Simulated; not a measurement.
# Nb6In2, a composed functional: a self-consistent calculation at fixed positions

Program: an electronic-structure code (development build), plane waves with its own PAW datasets. The cell matches entry 1538629 of the Crystallography Open Database, at 1.035 times its volume per atom.

## Input

Lengths are in Å, energies in eV and positions fractional. Keys for the starting density, mixing and convergence are left out.

```yaml
crystal:
  lattice:
    - [5.364598, 0.0, 0.0]
    - [0.0, 5.364598, 0.0]
    - [0.0, 0.0, 5.364598]
  atoms:
    - { symbol: Nb, position: [0.25, 0.0, 0.5] }
    - { symbol: Nb, position: [0.5, 0.75, 0.0] }
    - { symbol: Nb, position: [0.75, 0.0, 0.5] }
    - { symbol: Nb, position: [0.5, 0.25, 0.0] }
    - { symbol: Nb, position: [0.0, 0.5, 0.75] }
    - { symbol: Nb, position: [0.0, 0.5, 0.25] }
    - { symbol: In, position: [0.0, 0.0, 0.0] }
    - { symbol: In, position: [0.5, 0.5, 0.5] }
kpoints:
  mp_grid: { grid: [2, 2, 2], shift: [0, 0, 0] }
magnetization:
  spin_polarized: false
scf:
  occupations: { method: fermi_dirac }
hamiltonian:
  pseudopotentials: { kind: paw }
  xc: { preset: r2scan0, exx: 0.151 }
basis:
  ecutwfc: 500
```

## Result

The hybrid ran on the mesh above. Its free energy and density were then corrected to a 4×4×4 mesh, by adding the change that an r2SCAN run showed between the two meshes.

- Free energy: -38601.7323 eV per cell, -4825.2165 eV per atom (its zero depends on the PAW datasets)
- Valence electrons: 104
- k-points at the start of the run: 4
- Spin: not polarised

Electrons near each atom are the smooth valence density's integral over a sphere (radii in Å: Nb 1.40, In 1.40). The spheres may overlap, only waves up to 11 Å⁻¹ are summed, and the values aren't ionic charges.

| Atom | Electrons |
|---|---|
| Nb 1 | 11.29 |
| Nb 2 | 11.29 |
| Nb 3 | 11.29 |
| Nb 4 | 11.29 |
| Nb 5 | 11.29 |
| Nb 6 | 11.29 |
| In 7 | 11.80 |
| In 8 | 11.80 |

Long-wave Fourier components of the smooth valence density, as its integral over the cell times exp(-iG·r), in electrons:

| h k l | d, Å | Re | Im |
|---|---|---|---|
| 0 1 1 | 3.793 | 1.20 | 0.00 |
| 0 1 -1 | 3.793 | 1.20 | 0.00 |
| 1 0 1 | 3.793 | 1.20 | 0.00 |
| 1 0 -1 | 3.793 | 1.20 | 0.00 |
| 1 1 0 | 3.793 | 1.20 | 0.00 |
| 1 -1 0 | 3.793 | 1.20 | 0.00 |
| 0 0 2 | 2.682 | 25.5 | 0.00 |
| 0 2 0 | 2.682 | 25.5 | 0.00 |
| 2 0 0 | 2.682 | 25.5 | 0.00 |
| 0 1 2 | 2.399 | 19.9 | 0.00 |
| 0 1 -2 | 2.399 | 19.9 | 0.00 |
| 0 2 1 | 2.399 | -19.9 | 0.00 |
| 0 2 -1 | 2.399 | -19.9 | 0.00 |
| 1 0 2 | 2.399 | -19.9 | 0.00 |

This state isn't known to be the ground state.
